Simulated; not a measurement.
# Mn8Ti4, a composed functional: a self-consistent calculation at fixed positions

Program: an electronic-structure code (development build), plane waves with its own PAW datasets. The cell is strained, with displaced atoms. It was generated, and needn't be a real material.

## Input

Lengths are in Å, energies in eV and positions fractional. Keys for the starting density, mixing and convergence are left out.

```yaml
crystal:
  lattice:
    - [2.437876, 4.113949, 0.003665]
    - [-2.389901, 4.08625, 0.039336]
    - [-0.058576, 0.040768, 8.218085]
  atoms:
    - { symbol: Mn, position: [0.806805, 0.835535, 0.241413] }
    - { symbol: Mn, position: [0.194147, 0.631015, 0.731555] }
    - { symbol: Mn, position: [0.301757, 0.841204, 0.244701] }
    - { symbol: Mn, position: [0.163338, 0.164789, 0.760099] }
    - { symbol: Mn, position: [0.811919, 0.351069, 0.244152] }
    - { symbol: Mn, position: [0.650554, 0.195371, 0.736349] }
    - { symbol: Mn, position: [0.037223, 0.973418, 0.009819] }
    - { symbol: Mn, position: [0.977163, 0.969605, 0.488633] }
    - { symbol: Ti, position: [0.334471, 0.368247, 0.433913] }
    - { symbol: Ti, position: [0.676613, 0.659939, 0.94199] }
    - { symbol: Ti, position: [0.308618, 0.314755, 0.052441] }
    - { symbol: Ti, position: [0.696652, 0.628426, 0.55079] }
kpoints:
  mp_grid: { grid: [4, 4, 3], shift: [0.0, 0.0, 0.5] }
magnetization:
  spin_polarized: false
scf:
  occupations: { method: fermi_dirac }
  lower_state_search: "off"
hamiltonian:
  pseudopotentials: { kind: paw }
  xc:
    exchange: { pbe: { weight: 1.0, kappa: 0.695, mu: 0.2214 } }
    correlation: pbe
basis:
  ecutwfc: 420
```

## Result

- Free energy: -41182.3398 eV per cell, -3431.8617 eV per atom (its zero depends on the PAW datasets)
- Energy extrapolated to zero smearing: -41182.0692 eV per cell
- Valence electrons: 168
- k-points at the start of the run: 26
- Spin: not polarised

Electrons near each atom are the smooth valence density's integral over a sphere (radii in Å: Mn 1.40, Ti 1.40). The spheres may overlap, only waves up to 11 Å⁻¹ are summed, and the values aren't ionic charges.

| Atom | Electrons |
|---|---|
| Mn 1 | 15.11 |
| Mn 2 | 15.09 |
| Mn 3 | 15.16 |
| Mn 4 | 14.97 |
| Mn 5 | 15.04 |
| Mn 6 | 15.03 |
| Mn 7 | 15.03 |
| Mn 8 | 14.97 |
| Ti 9 | 10.99 |
| Ti 10 | 10.89 |
| Ti 11 | 10.97 |
| Ti 12 | 10.95 |

Long-wave Fourier components of the smooth valence density, as its integral over the cell times exp(-iG·r), in electrons:

| h k l | d, Å | Re | Im |
|---|---|---|---|
| 0 0 1 | 8.217 | -0.01 | -2.67 |
| 1 0 0 | 4.181 | 17.7 | -1.54 |
| 0 1 0 | 4.139 | 11.0 | 1.44 |
| 0 0 2 | 4.109 | -21.2 | -4.38 |
| 1 1 0 | 4.100 | 18.9 | 2.09 |
| 1 0 -1 | 3.738 | -10.6 | -2.68 |
| 0 1 1 | 3.723 | 18.5 | -6.26 |
| 1 0 1 | 3.716 | 12.1 | -7.87 |
| 1 1 1 | 3.684 | -14.0 | -9.90 |
| 0 1 -1 | 3.670 | -8.97 | 3.76 |
| 1 1 -1 | 3.653 | 4.52 | -7.89 |
| 0 1 2 | 2.942 | 2.25 | 5.34 |
| 1 0 -2 | 2.941 | 3.21 | 1.57 |
| 1 0 2 | 2.920 | 5.47 | -0.74 |

This state isn't known to be the ground state.
